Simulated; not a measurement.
# ZnY, a composed functional: a self-consistent calculation at fixed positions

Program: an electronic-structure code (development build), plane waves with its own PAW datasets. The cell matches entry 1527222 of the Crystallography Open Database, at 1.000 times its volume per atom.

## Input

Lengths are in Å, energies in eV and positions fractional. Keys for the starting density, mixing and convergence are left out.

```yaml
crystal:
  lattice:
    - [3.5773682, 0.0, 0.0]
    - [0.0, 3.5773682, 0.0]
    - [0.0, 0.0, 3.5773682]
  atoms:
    - { symbol: Zn, position: [0.5, 0.5, 0.5] }
    - { symbol: "Y", position: [0.0, 0.0, 0.0] }
kpoints:
  mp_grid: { grid: [5, 5, 5], shift: [0.0, 0.0, 0.0] }
magnetization:
  spin_polarized: false
scf:
  occupations: { method: tetrahedron }
  lower_state_search: "off"
hamiltonian:
  pseudopotentials: { kind: paw }
  xc: { exchange: { rpbe: 0.1, pbe: 0.9 }, correlation: vwn5 }
basis:
  ecutwfc: 420
```

## Result

- Free energy: -7247.4223 eV per cell, -3623.7112 eV per atom (its zero depends on the PAW datasets)
- Valence electrons: 23
- k-points at the start of the run: 10
- Spin: not polarised

Electrons near each atom are the smooth valence density's integral over a sphere (radii in Å: Zn 1.40, Y 1.40). The spheres may overlap, only waves up to 11 Å⁻¹ are summed, and the values aren't ionic charges.

| Atom | Electrons |
|---|---|
| Zn 1 | 11.27 |
| Y 2 | 8.94 |

Long-wave Fourier components of the smooth valence density, as its integral over the cell times exp(-iG·r), in electrons:

| h k l | d, Å | Re | Im |
|---|---|---|---|
| 0 0 1 | 3.577 | -3.02 | 0.00 |
| 0 1 0 | 3.577 | -3.02 | 0.00 |
| 1 0 0 | 3.577 | -3.02 | 0.00 |
| 0 1 1 | 2.530 | 11.8 | 0.00 |
| 0 1 -1 | 2.530 | 11.8 | 0.00 |
| 1 0 1 | 2.530 | 11.8 | 0.00 |
| 1 0 -1 | 2.530 | 11.8 | 0.00 |
| 1 1 0 | 2.530 | 11.8 | 0.00 |
| 1 -1 0 | 2.530 | 11.8 | 0.00 |
| 1 1 1 | 2.065 | -3.35 | 0.00 |
| 1 1 -1 | 2.065 | -3.35 | 0.00 |
| 1 -1 1 | 2.065 | -3.35 | 0.00 |
| 1 -1 -1 | 2.065 | -3.35 | 0.00 |
| 0 0 2 | 1.789 | 7.99 | 0.00 |

This state isn't known to be the ground state.
